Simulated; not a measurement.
# Cd4Bi4, LDA with spin-orbit coupling: a self-consistent calculation at fixed positions

Program: an electronic-structure code (development build), plane waves with its own PAW datasets. The cell is a known structure type with other elements put in, then strained and with its atoms displaced. It was generated, and needn't be a real material.

## Input

Lengths are in Å, energies in eV and positions fractional. Keys for the starting density, mixing and convergence are left out.

```yaml
crystal:
  lattice:
    - [-0.035695, 3.992322, 0.06644]
    - [6.622113, -2.054119, -0.170645]
    - [3.147121, -0.175723, -8.825416]
  atoms:
    - { symbol: Cd, position: [0.847591, 0.729869, 0.648585] }
    - { symbol: Cd, position: [0.08923, 0.2606, 0.392261] }
    - { symbol: Bi, position: [0.245153, 0.468361, 0.665157] }
    - { symbol: Bi, position: [0.76519, 0.60922, 0.286924] }
    - { symbol: Bi, position: [0.800226, 0.645935, 0.971167] }
    - { symbol: Bi, position: [0.148321, 0.301266, 4.0e-05] }
    - { symbol: Cd, position: [0.606116, 0.02474, 0.811713] }
    - { symbol: Cd, position: [0.291791, 0.878453, 0.238324] }
kpoints:
  mp_grid: { grid: [5, 3, 2], shift: [0.0, 0.5, 0.5] }
magnetization:
  noncollinear: true
  spin_orbit: true
scf:
  occupations: { method: methfessel_paxton, width: 0.0598 }
hamiltonian:
  pseudopotentials: { kind: paw_fr }
  xc: lda
basis:
  ecutwfc: 420
```

## Result

- Free energy: -80980.1863 eV per cell, -10122.5233 eV per atom (its zero depends on the PAW datasets)
- Energy extrapolated to zero smearing: -80980.1860 eV per cell
- Valence electrons: 140
- k-points at the start of the run: 15
- Spin: spinor wavefunctions, with every site's spin moment under 0.01 μB

Electrons near each atom are the smooth valence density's integral over a sphere (radii in Å: Cd 1.40, Bi 1.40). The spheres may overlap, only waves up to 11 Å⁻¹ are summed, and the values aren't ionic charges.

| Atom | Electrons |
|---|---|
| Cd 1 | 18.92 |
| Cd 2 | 18.66 |
| Bi 3 | 13.08 |
| Bi 4 | 13.23 |
| Bi 5 | 13.03 |
| Bi 6 | 12.94 |
| Cd 7 | 18.67 |
| Cd 8 | 19.00 |

Long-wave Fourier components of the smooth valence density, as its integral over the cell times exp(-iG·r), in electrons:

| h k l | d, Å | Re | Im |
|---|---|---|---|
| 0 0 1 | 8.754 | -0.40 | 2.94 |
| 0 1 1 | 6.185 | 4.45 | 0.44 |
| 0 1 0 | 6.174 | -6.50 | 13.0 |
| 0 1 2 | 4.379 | 7.08 | -11.2 |
| 0 0 2 | 4.377 | -23.0 | 8.55 |
| 0 1 -1 | 4.368 | 9.10 | 0.64 |
| 1 -1 0 | 3.803 | 10.4 | 4.24 |
| 1 0 0 | 3.791 | 15.9 | 0.47 |
| 1 -1 -1 | 3.683 | 3.18 | -7.29 |
| 1 0 1 | 3.582 | -33.7 | -2.94 |
| 1 0 -1 | 3.385 | 10.3 | 12.9 |
| 1 -1 1 | 3.321 | -20.7 | -2.37 |
| 0 2 1 | 3.302 | 23.3 | 11.9 |
| 0 1 3 | 3.097 | -69.9 | 2.98 |

This state isn't known to be the ground state.
